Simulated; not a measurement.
# Re4O24Sr8Zn4, a composed functional: a self-consistent calculation at fixed positions

Program: an electronic-structure code (development build), plane waves with its own PAW datasets. The cell is a slab in vacuum. It was generated, and needn't be a real material.

## Input

Lengths are in Å, energies in eV and positions fractional. Keys for the starting density, mixing and convergence are left out.

```yaml
crystal:
  lattice:
    - [5.780645, 0.0, 0.0]
    - [2.753882, -4.990169, 0.0]
    - [0.0, 0.0, 34.63963083]
  atoms:
    - { symbol: Re, position: [0.380679, 0.352603, 0.28068912] }
    - { symbol: Re, position: [0.007395, 0.014021, 0.41766606] }
    - { symbol: Re, position: [0.653256, 0.691861, 0.54940683] }
    - { symbol: Re, position: [0.318566, 0.349047, 0.68417052] }
    - { symbol: O, position: [0.696121, 0.200966, 0.24680386] }
    - { symbol: O, position: [0.345124, 0.86228, 0.38450836] }
    - { symbol: O, position: [0.993721, 0.512466, 0.51800122] }
    - { symbol: O, position: [0.639896, 0.207622, 0.65509956] }
    - { symbol: O, position: [0.042669, 0.537555, 0.31306161] }
    - { symbol: O, position: [0.664474, 0.197365, 0.44965861] }
    - { symbol: O, position: [0.331764, 0.84861, 0.58273834] }
    - { symbol: O, position: [0.977501, 0.513779, 0.71856585] }
    - { symbol: O, position: [0.19, 0.245604, 0.24538368] }
    - { symbol: O, position: [0.811394, 0.921733, 0.38124788] }
    - { symbol: O, position: [0.496437, 0.582087, 0.51410488] }
    - { symbol: O, position: [0.144357, 0.233165, 0.64883189] }
    - { symbol: O, position: [0.235365, 0.723048, 0.25541143] }
    - { symbol: O, position: [0.876066, 0.386077, 0.38911216] }
    - { symbol: O, position: [0.541679, 0.036279, 0.52249148] }
    - { symbol: O, position: [0.182719, 0.687415, 0.65825436] }
    - { symbol: O, position: [0.54847, 0.480915, 0.31905241] }
    - { symbol: O, position: [0.184376, 0.145421, 0.45249286] }
    - { symbol: O, position: [0.836936, 0.804047, 0.58787056] }
    - { symbol: O, position: [0.491829, 0.462735, 0.72410684] }
    - { symbol: O, position: [0.48962, 0.029823, 0.30881504] }
    - { symbol: O, position: [0.160438, 0.672321, 0.44323634] }
    - { symbol: O, position: [0.812612, 0.321068, 0.57977657] }
    - { symbol: O, position: [0.434934, 0.014616, 0.71499531] }
    - { symbol: Sr, position: [0.026191, 0.02848, 0.31612295] }
    - { symbol: Sr, position: [0.680258, 0.699328, 0.44995645] }
    - { symbol: Sr, position: [0.319355, 0.365979, 0.5847114] }
    - { symbol: Sr, position: [0.973148, 0.029477, 0.71959125] }
    - { symbol: Sr, position: [0.686215, 0.707247, 0.2481105] }
    - { symbol: Sr, position: [0.361061, 0.346585, 0.38439045] }
    - { symbol: Sr, position: [0.999484, 0.01887, 0.51841871] }
    - { symbol: Sr, position: [0.635561, 0.689551, 0.65273433] }
    - { symbol: Zn, position: [0.685521, 0.706718, 0.34815656] }
    - { symbol: Zn, position: [0.34478, 0.360795, 0.48308445] }
    - { symbol: Zn, position: [0.979479, 0.032043, 0.61769179] }
    - { symbol: Zn, position: [0.635295, 0.668038, 0.75461632] }
kpoints:
  mp_grid: { grid: [4, 4, 1], shift: [0.5, 0.0, 0.0] }
magnetization:
  spin_polarized: false
scf:
  occupations: { method: fermi_dirac }
  lower_state_search: "off"
hamiltonian:
  pseudopotentials: { kind: paw }
  xc: { exchange: r2scan, correlation: pbesol }
efield:
  axis: 3
  dipole_correction: true
basis:
  ecutwfc: 500
```

## Result

- Free energy: -99095.2745 eV per cell, -2477.3819 eV per atom (its zero depends on the PAW datasets)
- Energy extrapolated to zero smearing: -99094.9718 eV per cell
- Valence electrons: 332
- k-points at the start of the run: 8
- Spin: not polarised

Electrons near each atom are the smooth valence density's integral over a sphere (radii in Å: Re 1.40, O 0.95, Sr 1.40, Zn 1.40). The spheres may overlap, only waves up to 11 Å⁻¹ are summed, and the values aren't ionic charges.

| Atom | Electrons |
|---|---|
| Re 1 | 14.06 |
| Re 2 | 14.00 |
| Re 3 | 14.21 |
| Re 4 | 14.24 |
| O 5 | 5.60 |
| O 6 | 5.68 |
| O 7 | 5.70 |
| O 8 | 5.75 |
| O 9 | 5.69 |
| O 10 | 5.72 |
| O 11 | 5.71 |
| O 12 | 5.65 |
| O 13 | 5.61 |
| O 14 | 5.76 |
| O 15 | 5.82 |
| O 16 | 5.77 |
| O 17 | 5.62 |
| O 18 | 5.67 |
| O 19 | 5.72 |
| O 20 | 5.74 |
| O 21 | 5.73 |
| O 22 | 5.73 |
| O 23 | 5.72 |
| O 24 | 5.70 |
| O 25 | 5.77 |
| O 26 | 5.75 |
| O 27 | 5.71 |
| O 28 | 5.68 |
| Sr 29 | 7.96 |
| Sr 30 | 7.97 |
| Sr 31 | 7.96 |
| Sr 32 | 7.93 |
| Sr 33 | 7.92 |
| Sr 34 | 7.98 |
| Sr 35 | 7.98 |
| Sr 36 | 7.96 |
| Zn 37 | 11.41 |
| Zn 38 | 11.47 |
| Zn 39 | 11.46 |
| Zn 40 | 11.08 |

Long-wave Fourier components of the smooth valence density, as its integral over the cell times exp(-iG·r), in electrons:

| h k l | d, Å | Re | Im |
|---|---|---|---|
| 0 0 1 | 34.640 | -195 | -8.08 |
| 0 0 2 | 17.320 | -23.0 | -1.60 |
| 0 0 3 | 11.546 | 59.0 | 7.45 |
| 0 0 4 | 8.660 | 24.3 | 4.84 |
| 0 0 5 | 6.928 | -31.7 | -9.46 |
| 0 0 6 | 5.773 | -24.2 | -6.01 |
| 1 0 0 | 5.061 | -17.1 | 0.45 |
| 1 0 1 | 5.008 | -1.82 | 0.39 |
| 1 0 -1 | 5.008 | 4.01 | -2.35 |
| 0 1 0 | 4.990 | -10.6 | -2.14 |
| 0 0 7 | 4.949 | 25.4 | 13.6 |
| 1 1 0 | 4.942 | -5.31 | 1.04 |
| 0 1 1 | 4.939 | -5.21 | -3.52 |
| 0 1 -1 | 4.939 | 2.15 | 4.14 |

This state isn't known to be the ground state.
